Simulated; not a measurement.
# Rb2KCrF6, a composed functional: a self-consistent calculation at fixed positions

Program: an electronic-structure code (development build), plane waves with its own PAW datasets. The cell is a known structure type with other elements put in, at an estimated volume. It was generated, and needn't be a real material.

## Input

Lengths are in Å, energies in eV and positions fractional. Keys for the starting density, mixing and convergence are left out.

```yaml
crystal:
  lattice:
    - [0.0, 4.29177, 4.29177]
    - [4.29177, 0.0, 4.29177]
    - [4.29177, 4.29177, 0.0]
  atoms:
    - { symbol: Rb, position: [0.25, 0.25, 0.25] }
    - { symbol: Rb, position: [0.75, 0.75, 0.75] }
    - { symbol: K, position: [0.5, 0.5, 0.5] }
    - { symbol: Cr, position: [0.0, 0.0, 0.0] }
    - { symbol: F, position: [0.77, 0.23, 0.23] }
    - { symbol: F, position: [0.23, 0.77, 0.23] }
    - { symbol: F, position: [0.23, 0.77, 0.77] }
    - { symbol: F, position: [0.77, 0.23, 0.77] }
    - { symbol: F, position: [0.23, 0.23, 0.77] }
    - { symbol: F, position: [0.77, 0.77, 0.23] }
kpoints:
  mp_grid: { grid: [2, 2, 2], shift: [0, 0, 0] }
magnetization:
  spin_polarized: false
scf:
  occupations: { method: fermi_dirac, width: 0.1369 }
hamiltonian:
  pseudopotentials: { kind: paw }
  xc: { preset: r2scan0, exx: 0.395 }
basis:
  ecutwfc: 500
```

## Result

The hybrid ran on the mesh above. Its free energy and density were then corrected to a 4×4×4 mesh, by adding the change that an r2SCAN run showed between the two meshes.

- Free energy: -16338.5254 eV per cell, -1633.8525 eV per atom (its zero depends on the PAW datasets)
- Valence electrons: 83
- k-points at the start of the run: 3
- Spin: not polarised

Electrons near each atom are the smooth valence density's integral over a sphere (radii in Å: Rb 1.40, K 1.40, Cr 1.40, F 0.96). The spheres may overlap, only waves up to 11 Å⁻¹ are summed, and the values aren't ionic charges.

| Atom | Electrons |
|---|---|
| Rb 1 | 7.45 |
| Rb 2 | 7.45 |
| K 3 | 8.10 |
| Cr 4 | 13.69 |
| F 5 | 6.78 |
| F 6 | 6.78 |
| F 7 | 6.78 |
| F 8 | 6.78 |
| F 9 | 6.78 |
| F 10 | 6.78 |

Long-wave Fourier components of the smooth valence density, as its integral over the cell times exp(-iG·r), in electrons:

| h k l | d, Å | Re | Im |
|---|---|---|---|
| 0 0 1 | 4.956 | 9.37 | 0.00 |
| 0 1 0 | 4.956 | 9.37 | 0.00 |
| 1 0 0 | 4.956 | 9.37 | 0.00 |
| 1 1 1 | 4.956 | 9.37 | 0.00 |
| 0 1 1 | 4.292 | 18.8 | 0.00 |
| 1 0 1 | 4.292 | 18.8 | 0.00 |
| 1 1 0 | 4.292 | 18.8 | 0.00 |
| 1 2 1 | 3.035 | 12.3 | 0.00 |
| 2 1 1 | 3.035 | 12.3 | 0.00 |
| 0 1 -1 | 3.035 | 12.3 | 0.00 |
| 1 0 -1 | 3.035 | 12.3 | 0.00 |
| 1 1 2 | 3.035 | 12.3 | 0.00 |
| 1 -1 0 | 3.035 | 12.3 | 0.00 |
| 0 1 2 | 2.588 | 2.67 | 0.00 |

This state isn't known to be the ground state.
